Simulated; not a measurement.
# Te6Ce3, r2SCAN +U: a self-consistent calculation at fixed positions

Program: an electronic-structure code (development build), plane waves with its own PAW datasets. The cell is a known structure type with other elements put in, at an estimated volume. It was generated, and needn't be a real material.

## Input

Lengths are in Å, energies in eV and positions fractional. Keys for the starting density, mixing and convergence are left out.

```yaml
crystal:
  lattice:
    - [0.0, 3.89107426, 0.0]
    - [3.32019096, -1.94553663, 7.16208042]
    - [6.96967958, 0.0, -7.16208042]
  atoms:
    - { symbol: Te, position: [0.9944, 0.9888, 0.6913] }
    - { symbol: Te, position: [0.0056, 0.0112, 0.3087] }
    - { symbol: Ce, position: [0.6396, 0.2792, 0.2903], spin: 1.0 }
    - { symbol: Ce, position: [0.3604, 0.7208, 0.7097], spin: 1.0 }
    - { symbol: Te, position: [0.2972, 0.5944, 0.3765] }
    - { symbol: Te, position: [0.7028, 0.4056, 0.6235] }
    - { symbol: Ce, position: [0.0, 0.0, 0.0], spin: 1.0 }
    - { symbol: Te, position: [0.6483, 0.2966, 0.0115] }
    - { symbol: Te, position: [0.3517, 0.7034, 0.9885] }
kpoints:
  mp_grid: { grid: [5, 3, 2], shift: [0.5, 0.0, 0.0] }
magnetization:
  spin_polarized: true
scf:
  occupations: { method: fermi_dirac, width: 0.1203 }
hamiltonian:
  pseudopotentials: { kind: paw }
  xc: r2scan
  hubbard:
    projectors: all-electron-ortho-atomic
    sites: [{ species: Ce, l: f, u_eff: 4.08 }]
basis:
  ecutwfc: 500
```

## Result

- Free energy: -61742.7519 eV per cell, -6860.3058 eV per atom (its zero depends on the PAW datasets)
- Energy extrapolated to zero smearing: -61742.6029 eV per cell
- Valence electrons: 132
- k-points at the start of the run: 16 (the crystal's symmetry wasn't imposed)
- Spin: collinear
- Total spin moment of the cell: about 2.7 μB

Electrons near each atom are the smooth valence density's integral over a sphere (radii in Å: Te 1.40, Ce 1.40). The spheres may overlap, only waves up to 11 Å⁻¹ are summed, and the values aren't ionic charges. The spin moments are the program's own, from other spheres that don't overlap.

| Atom | Electrons | Spin moment, μB |
|---|---|---|
| Te 1 | 14.23 | -0.04 |
| Te 2 | 14.23 | -0.04 |
| Ce 3 | 9.51 | 0.92 |
| Ce 4 | 9.51 | 0.93 |
| Te 5 | 14.13 | -0.04 |
| Te 6 | 14.13 | -0.04 |
| Ce 7 | 9.50 | 0.99 |
| Te 8 | 14.24 | -0.03 |
| Te 9 | 14.24 | -0.03 |

Long-wave Fourier components of the smooth valence density, as its integral over the cell times exp(-iG·r), in electrons:

| h k l | d, Å | Re | Im |
|---|---|---|---|
| 0 0 1 | 9.335 | 2.99 | 0.00 |
| 0 1 0 | 7.374 | 2.85 | 0.00 |
| 0 1 -1 | 7.162 | 20.4 | 0.00 |
| 0 1 1 | 4.986 | -1.47 | 0.00 |
| 0 1 -2 | 4.792 | -7.05 | 0.00 |
| 0 0 2 | 4.668 | 0.96 | 0.00 |
| 0 2 -1 | 3.944 | -11.4 | 0.00 |
| 1 0 0 | 3.762 | 0.76 | 0.00 |
| 1 -1 0 | 3.762 | 0.76 | 0.00 |
| 0 2 0 | 3.687 | 6.38 | 0.00 |
| 1 0 -1 | 3.605 | -3.27 | 0.00 |
| 1 -1 1 | 3.605 | -3.27 | 0.00 |
| 0 2 -2 | 3.581 | -39.8 | 0.00 |
| 0 1 2 | 3.430 | -22.6 | 0.00 |

This state isn't known to be the ground state. An open f shell has many self-consistent states, and a run often ends in a higher one.
